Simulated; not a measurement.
# LiBa2RuO6, ωPBEh: a self-consistent calculation at fixed positions

Program: an electronic-structure code (development build), plane waves with its own PAW datasets. The cell is a known structure type with other elements put in, at an estimated volume. It was generated, and needn't be a real material.

## Input

Lengths are in Å, energies in eV and positions fractional. Keys for the starting density, mixing and convergence are left out.

```yaml
crystal:
  lattice:
    - [0.0, 4.018085, 4.018085]
    - [4.018085, 0.0, 4.018085]
    - [4.018085, 4.018085, 0.0]
  atoms:
    - { symbol: Li, position: [0.5, 0.5, 0.5] }
    - { symbol: Ba, position: [0.25, 0.25, 0.25] }
    - { symbol: Ba, position: [0.75, 0.75, 0.75] }
    - { symbol: Ru, position: [0.0, 0.0, 0.0] }
    - { symbol: O, position: [0.767, 0.233, 0.233] }
    - { symbol: O, position: [0.233, 0.767, 0.233] }
    - { symbol: O, position: [0.233, 0.767, 0.767] }
    - { symbol: O, position: [0.767, 0.233, 0.767] }
    - { symbol: O, position: [0.233, 0.233, 0.767] }
    - { symbol: O, position: [0.767, 0.767, 0.233] }
kpoints:
  mp_grid: { grid: [2, 2, 2], shift: [0, 0, 0] }
magnetization:
  spin_polarized: false
scf:
  occupations: { method: gaussian, width: 0.0192 }
hamiltonian:
  pseudopotentials: { kind: paw }
  xc: wpbeh
basis:
  ecutwfc: 420
```

## Result

The hybrid ran on the mesh above. Its free energy and density were then corrected to a 4×4×4 mesh, by adding the change that a PBE run showed between the two meshes.

- Free energy: -21390.8570 eV per cell, -2139.0857 eV per atom (its zero depends on the PAW datasets)
- Valence electrons: 75
- k-points at the start of the run: 3
- Spin: not polarised

Electrons near each atom are the smooth valence density's integral over a sphere (radii in Å: Li 1.40, Ba 1.40, Ru 1.40, O 0.95). The spheres may overlap, only waves up to 11 Å⁻¹ are summed, and the values aren't ionic charges.

| Atom | Electrons |
|---|---|
| Li 1 | 3.13 |
| Ba 2 | 7.37 |
| Ba 3 | 7.37 |
| Ru 4 | 16.61 |
| O 5 | 5.70 |
| O 6 | 5.70 |
| O 7 | 5.70 |
| O 8 | 5.70 |
| O 9 | 5.70 |
| O 10 | 5.70 |

Long-wave Fourier components of the smooth valence density, as its integral over the cell times exp(-iG·r), in electrons:

| h k l | d, Å | Re | Im |
|---|---|---|---|
| 0 0 1 | 4.640 | 13.4 | 0.00 |
| 0 1 0 | 4.640 | 13.4 | 0.00 |
| 1 0 0 | 4.640 | 13.4 | 0.00 |
| 1 1 1 | 4.640 | 13.4 | 0.00 |
| 0 1 1 | 4.018 | 13.7 | 0.00 |
| 1 0 1 | 4.018 | 13.7 | 0.00 |
| 1 1 0 | 4.018 | 13.7 | 0.00 |
| 0 1 -1 | 2.841 | 8.46 | 0.00 |
| 1 0 -1 | 2.841 | 8.46 | 0.00 |
| 1 1 2 | 2.841 | 8.46 | 0.00 |
| 1 2 1 | 2.841 | 8.46 | 0.00 |
| 1 -1 0 | 2.841 | 8.46 | 0.00 |
| 2 1 1 | 2.841 | 8.46 | 0.00 |
| 0 1 2 | 2.423 | 4.97 | 0.00 |

This state isn't known to be the ground state.
